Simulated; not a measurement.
# F8K2Ag2, r2SCAN: a self-consistent calculation at fixed positions

Program: an electronic-structure code (development build), plane waves with its own PAW datasets. The cell is a known structure type with other elements put in, at an estimated volume. It was generated, and needn't be a real material.

## Input

Lengths are in Å, energies in eV and positions fractional. Keys for the starting density, mixing and convergence are left out.

```yaml
crystal:
  lattice:
    - [0.0, 6.071282, 0.0]
    - [6.071282, 0.0, 0.0]
    - [3.035641, 3.035641, -5.767212]
  atoms:
    - { symbol: F, position: [0.785, 0.285, 0.764] }
    - { symbol: F, position: [0.285, 0.451, 0.764] }
    - { symbol: F, position: [0.451, 0.951, 0.764] }
    - { symbol: F, position: [0.951, 0.785, 0.764] }
    - { symbol: F, position: [0.715, 0.549, 0.236] }
    - { symbol: F, position: [0.215, 0.715, 0.236] }
    - { symbol: F, position: [0.049, 0.215, 0.236] }
    - { symbol: F, position: [0.549, 0.049, 0.236] }
    - { symbol: K, position: [0.25, 0.25, 0.5] }
    - { symbol: K, position: [0.75, 0.75, 0.5] }
    - { symbol: Ag, position: [0.5, 0.0, 0.0] }
    - { symbol: Ag, position: [0.0, 0.5, 0.0] }
kpoints:
  mp_grid: { grid: [4, 4, 3], shift: [0.0, 0.0, 0.0] }
magnetization:
  spin_polarized: false
scf:
  occupations: { method: gaussian, width: 0.1515 }
  lower_state_search: "off"
hamiltonian:
  pseudopotentials: { kind: paw }
  xc: r2scan
basis:
  ecutwfc: 500
```

## Result

- Free energy: -24770.5313 eV per cell, -2064.2109 eV per atom (its zero depends on the PAW datasets)
- Energy extrapolated to zero smearing: -24770.5313 eV per cell
- Valence electrons: 112
- k-points at the start of the run: 17
- Spin: not polarised

Electrons near each atom are the smooth valence density's integral over a sphere (radii in Å: F 0.96, K 1.40, Ag 1.40). The spheres may overlap, only waves up to 11 Å⁻¹ are summed, and the values aren't ionic charges.

| Atom | Electrons |
|---|---|
| F 1 | 6.67 |
| F 2 | 6.66 |
| F 3 | 6.67 |
| F 4 | 6.66 |
| F 5 | 6.66 |
| F 6 | 6.67 |
| F 7 | 6.66 |
| F 8 | 6.67 |
| K 9 | 7.83 |
| K 10 | 7.83 |
| Ag 11 | 18.23 |
| Ag 12 | 18.23 |

Long-wave Fourier components of the smooth valence density, as its integral over the cell times exp(-iG·r), in electrons:

| h k l | d, Å | Re | Im |
|---|---|---|---|
| 0 0 1 | 5.767 | 22.9 | 0.00 |
| 1 1 1 | 4.293 | -29.5 | 0.00 |
| 1 -1 0 | 4.293 | -29.5 | 0.00 |
| 1 1 0 | 3.444 | -39.3 | 0.00 |
| 1 1 2 | 3.444 | -39.3 | 0.00 |
| 1 -1 1 | 3.444 | -39.3 | 0.00 |
| 1 -1 -1 | 3.444 | -39.3 | 0.00 |
| 0 2 1 | 3.036 | 13.1 | 0.00 |
| 2 0 1 | 3.036 | 13.1 | 0.00 |
| 0 0 2 | 2.884 | -8.31 | 0.00 |
| 0 2 0 | 2.686 | 11.8 | 0.00 |
| 0 2 2 | 2.686 | 11.8 | 0.00 |
| 2 0 0 | 2.686 | 11.8 | 0.00 |
| 2 0 2 | 2.686 | 11.8 | 0.00 |

This state isn't known to be the ground state.
